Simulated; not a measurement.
# Pt12Ge24, PBEsol: a self-consistent calculation at fixed positions

Program: an electronic-structure code (development build), plane waves with its own PAW datasets. The cell is a slab in vacuum. It was generated, and needn't be a real material.

## Input

Lengths are in Å, energies in eV and positions fractional. Keys for the starting density, mixing and convergence are left out.

```yaml
crystal:
  lattice:
    - [8.54856, 0.0, 0.0]
    - [-0.012956, -2.924857, 0.0]
    - [0.0, 0.0, 41.56412121]
  atoms:
    - { symbol: Pt, position: [0.439086, 0.034018, 0.27879492] }
    - { symbol: Pt, position: [0.887513, 0.07469, 0.38669654] }
    - { symbol: Pt, position: [0.357669, 0.079604, 0.49326325] }
    - { symbol: Pt, position: [0.817479, 0.020634, 0.59074846] }
    - { symbol: Pt, position: [0.271918, 0.048523, 0.69160337] }
    - { symbol: Pt, position: [0.759392, 0.139089, 0.7954967] }
    - { symbol: Pt, position: [0.922756, 0.553442, 0.27876028] }
    - { symbol: Pt, position: [0.407257, 0.564979, 0.38615387] }
    - { symbol: Pt, position: [0.872653, 0.52918, 0.49140787] }
    - { symbol: Pt, position: [0.318271, 0.531119, 0.58724375] }
    - { symbol: Pt, position: [0.784364, 0.511737, 0.69501926] }
    - { symbol: Pt, position: [0.243637, 0.63726, 0.79180637] }
    - { symbol: Ge, position: [0.824974, 0.025835, 0.23502427] }
    - { symbol: Ge, position: [0.264207, 0.010222, 0.33701692] }
    - { symbol: Ge, position: [0.832475, 0.058529, 0.43690373] }
    - { symbol: Ge, position: [0.229886, 0.029049, 0.54642449] }
    - { symbol: Ge, position: [0.748301, 0.952945, 0.64812582] }
    - { symbol: Ge, position: [0.131157, 0.067635, 0.74255662] }
    - { symbol: Ge, position: [0.518017, 0.012568, 0.2184946] }
    - { symbol: Ge, position: [0.986395, 0.056016, 0.33613409] }
    - { symbol: Ge, position: [0.48315, 0.030862, 0.43494266] }
    - { symbol: Ge, position: [0.941283, 0.99351, 0.54902504] }
    - { symbol: Ge, position: [0.432884, 0.117035, 0.63824141] }
    - { symbol: Ge, position: [0.872246, 0.024897, 0.73409683] }
    - { symbol: Ge, position: [0.162442, 0.425619, 0.2045033] }
    - { symbol: Ge, position: [0.622174, 0.552303, 0.3126847] }
    - { symbol: Ge, position: [0.094221, 0.460885, 0.41246049] }
    - { symbol: Ge, position: [0.561878, 0.429085, 0.5088719] }
    - { symbol: Ge, position: [0.041761, 0.502019, 0.61185752] }
    - { symbol: Ge, position: [0.511639, 0.604038, 0.71365034] }
    - { symbol: Ge, position: [0.224258, 0.448618, 0.25809885] }
    - { symbol: Ge, position: [0.661731, 0.554791, 0.36543827] }
    - { symbol: Ge, position: [0.118948, 0.546472, 0.467335] }
    - { symbol: Ge, position: [0.620959, 0.629601, 0.57352069] }
    - { symbol: Ge, position: [0.083661, 0.543138, 0.67090642] }
    - { symbol: Ge, position: [0.506926, 0.607017, 0.77404658] }
kpoints:
  mp_grid: { grid: [2, 6, 1], shift: [0.0, 0.0, 0.0] }
magnetization:
  spin_polarized: false
scf:
  occupations: { method: fermi_dirac }
  lower_state_search: "off"
hamiltonian:
  pseudopotentials: { kind: paw }
  xc: pbesol
efield:
  axis: 3
  dipole_correction: true
basis:
  ecutwfc: 420
```

## Result

- Free energy: -250685.5582 eV per cell, -6963.4877 eV per atom (its zero depends on the PAW datasets)
- Energy extrapolated to zero smearing: -250685.3050 eV per cell
- Valence electrons: 552
- k-points at the start of the run: 8
- Spin: not polarised

Electrons near each atom are the smooth valence density's integral over a sphere (radii in Å: Pt 1.40, Ge 1.40). The spheres may overlap, only waves up to 11 Å⁻¹ are summed, and the values aren't ionic charges.

| Atom | Electrons |
|---|---|
| Pt 1 | 17.15 |
| Pt 2 | 17.62 |
| Pt 3 | 17.36 |
| Pt 4 | 17.93 |
| Pt 5 | 17.34 |
| Pt 6 | 16.72 |
| Pt 7 | 16.94 |
| Pt 8 | 17.05 |
| Pt 9 | 16.98 |
| Pt 10 | 17.18 |
| Pt 11 | 17.43 |
| Pt 12 | 16.85 |
| Ge 13 | 12.86 |
| Ge 14 | 12.80 |
| Ge 15 | 13.37 |
| Ge 16 | 13.38 |
| Ge 17 | 13.15 |
| Ge 18 | 13.12 |
| Ge 19 | 12.63 |
| Ge 20 | 13.16 |
| Ge 21 | 12.85 |
| Ge 22 | 13.67 |
| Ge 23 | 12.78 |
| Ge 24 | 13.46 |
| Ge 25 | 12.70 |
| Ge 26 | 13.05 |
| Ge 27 | 13.20 |
| Ge 28 | 13.30 |
| Ge 29 | 13.08 |
| Ge 30 | 12.98 |
| Ge 31 | 13.14 |
| Ge 32 | 13.35 |
| Ge 33 | 13.21 |
| Ge 34 | 13.34 |
| Ge 35 | 13.30 |
| Ge 36 | 12.93 |

Long-wave Fourier components of the smooth valence density, as its integral over the cell times exp(-iG·r), in electrons:

| h k l | d, Å | Re | Im |
|---|---|---|---|
| 0 0 1 | 41.564 | -267 | 17.1 |
| 0 0 2 | 20.782 | -92.0 | -0.01 |
| 0 0 3 | 13.855 | 43.6 | -4.85 |
| 0 0 4 | 10.391 | 60.4 | -7.72 |
| 1 0 0 | 8.549 | 9.50 | -2.12 |
| 1 0 1 | 8.373 | -15.9 | -2.35 |
| 1 0 -1 | 8.373 | -6.06 | -5.56 |
| 0 0 5 | 8.313 | 21.4 | 1.70 |
| 1 0 2 | 7.906 | 0.11 | -2.47 |
| 1 0 -2 | 7.906 | 12.8 | 7.43 |
| 1 0 3 | 7.275 | 9.97 | 9.88 |
| 1 0 -3 | 7.275 | 0.38 | 16.3 |
| 0 0 6 | 6.927 | -40.4 | -4.64 |
| 1 0 4 | 6.602 | 0.05 | -0.76 |

This state isn't known to be the ground state.
